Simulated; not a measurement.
# I6HfH2, r2SCAN: a self-consistent calculation at fixed positions

Program: an electronic-structure code (development build), plane waves with its own PAW datasets. The cell is a known structure type with other elements put in, at an estimated volume. It was generated, and needn't be a real material.

## Input

Lengths are in Å, energies in eV and positions fractional. Keys for the starting density, mixing and convergence are left out.

```yaml
crystal:
  lattice:
    - [0.0, 5.300613, 5.300613]
    - [5.300613, 0.0, 5.300613]
    - [5.300613, 5.300613, 0.0]
  atoms:
    - { symbol: I, position: [0.7563, 0.2437, 0.2437] }
    - { symbol: I, position: [0.2437, 0.7563, 0.2437] }
    - { symbol: I, position: [0.2437, 0.7563, 0.7563] }
    - { symbol: I, position: [0.7563, 0.2437, 0.7563] }
    - { symbol: I, position: [0.2437, 0.2437, 0.7563] }
    - { symbol: I, position: [0.7563, 0.7563, 0.2437] }
    - { symbol: Hf, position: [0.0, 0.0, 0.0] }
    - { symbol: H, position: [0.25, 0.25, 0.25] }
    - { symbol: H, position: [0.75, 0.75, 0.75] }
kpoints:
  mp_grid: { grid: [3, 3, 3], shift: [0.0, 0.0, 0.0] }
magnetization:
  spin_polarized: false
scf:
  occupations: { method: methfessel_paxton, width: 0.1038 }
  lower_state_search: "off"
hamiltonian:
  pseudopotentials: { kind: paw }
  xc: r2scan
basis:
  ecutwfc: 500
```

## Result

- Free energy: -60928.5579 eV per cell, -6769.8398 eV per atom (its zero depends on the PAW datasets)
- Energy extrapolated to zero smearing: -60928.5516 eV per cell
- Valence electrons: 130
- k-points at the start of the run: 4
- Spin: not polarised

Electrons near each atom are the smooth valence density's integral over a sphere (radii in Å: I 1.40, Hf 1.40, H 0.66). The spheres may overlap, only waves up to 11 Å⁻¹ are summed, and the values aren't ionic charges.

| Atom | Electrons |
|---|---|
| I 1 | 15.14 |
| I 2 | 15.14 |
| I 3 | 15.14 |
| I 4 | 15.14 |
| I 5 | 15.14 |
| I 6 | 15.14 |
| Hf 7 | 24.48 |
| H 8 | 0.41 |
| H 9 | 0.41 |

Long-wave Fourier components of the smooth valence density, as its integral over the cell times exp(-iG·r), in electrons:

| h k l | d, Å | Re | Im |
|---|---|---|---|
| 0 0 1 | 6.121 | 26.6 | 0.00 |
| 0 1 0 | 6.121 | 26.6 | 0.00 |
| 1 0 0 | 6.121 | 26.6 | 0.00 |
| 1 1 1 | 6.121 | 26.6 | 0.00 |
| 0 1 1 | 5.301 | 48.8 | 0.00 |
| 1 0 1 | 5.301 | 48.8 | 0.00 |
| 1 1 0 | 5.301 | 48.8 | 0.00 |
| 0 1 -1 | 3.748 | -2.62 | 0.00 |
| 1 0 -1 | 3.748 | -2.62 | 0.00 |
| 1 1 2 | 3.748 | -2.62 | 0.00 |
| 1 2 1 | 3.748 | -2.62 | 0.00 |
| 1 -1 0 | 3.748 | -2.62 | 0.00 |
| 2 1 1 | 3.748 | -2.62 | 0.00 |
| 1 1 -1 | 3.196 | 17.3 | 0.00 |

This state isn't known to be the ground state.
